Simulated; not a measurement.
# Pd3Y, r2SCAN with spin-orbit coupling: a self-consistent calculation at fixed positions

Program: an electronic-structure code (development build), plane waves with its own PAW datasets. The cell is a known structure type with other elements put in, at an estimated volume. It was generated, and needn't be a real material.

## Input

Lengths are in Å, energies in eV and positions fractional. Keys for the starting density, mixing and convergence are left out.

```yaml
crystal:
  lattice:
    - [4.20999, 0.0, 0.0]
    - [0.0, 4.20999, 0.0]
    - [0.0, 0.0, 4.20999]
  atoms:
    - { symbol: Pd, position: [0.0, 0.5, 0.5] }
    - { symbol: Pd, position: [0.5, 0.0, 0.5] }
    - { symbol: Pd, position: [0.5, 0.5, 0.0] }
    - { symbol: "Y", position: [0.0, 0.0, 0.0] }
kpoints:
  mp_grid: { grid: [4, 4, 4], shift: [0.0, 0.0, 0.0] }
magnetization:
  noncollinear: true
  spin_orbit: true
scf:
  occupations: { method: fermi_dirac }
hamiltonian:
  pseudopotentials: { kind: paw_fr }
  xc: r2scan
basis:
  ecutwfc: 500
```

## Result

- Free energy: -24793.8894 eV per cell, -6198.4723 eV per atom (its zero depends on the PAW datasets)
- Energy extrapolated to zero smearing: -24793.8751 eV per cell
- Valence electrons: 65
- k-points at the start of the run: 10
- Spin: spinor wavefunctions, with every site's spin moment under 0.01 μB

Electrons near each atom are the smooth valence density's integral over a sphere (radii in Å: Pd 1.40, Y 1.40). The spheres may overlap, only waves up to 11 Å⁻¹ are summed, and the values aren't ionic charges.

| Atom | Electrons |
|---|---|
| Pd 1 | 17.27 |
| Pd 2 | 17.27 |
| Pd 3 | 17.27 |
| Y 4 | 8.89 |

Long-wave Fourier components of the smooth valence density, as its integral over the cell times exp(-iG·r), in electrons:

| h k l | d, Å | Re | Im |
|---|---|---|---|
| 0 0 1 | 4.210 | -7.21 | 0.00 |
| 0 1 0 | 4.210 | -7.21 | 0.00 |
| 1 0 0 | 4.210 | -7.21 | 0.00 |
| 0 1 1 | 2.977 | -6.46 | 0.00 |
| 0 1 -1 | 2.977 | -6.46 | 0.00 |
| 1 0 1 | 2.977 | -6.46 | 0.00 |
| 1 0 -1 | 2.977 | -6.46 | 0.00 |
| 1 1 0 | 2.977 | -6.46 | 0.00 |
| 1 -1 0 | 2.977 | -6.46 | 0.00 |
| 1 1 1 | 2.431 | 32.6 | 0.00 |
| 1 1 -1 | 2.431 | 32.6 | 0.00 |
| 1 -1 1 | 2.431 | 32.6 | 0.00 |
| 1 -1 -1 | 2.431 | 32.6 | 0.00 |
| 0 0 2 | 2.105 | 27.1 | 0.00 |

This state isn't known to be the ground state.
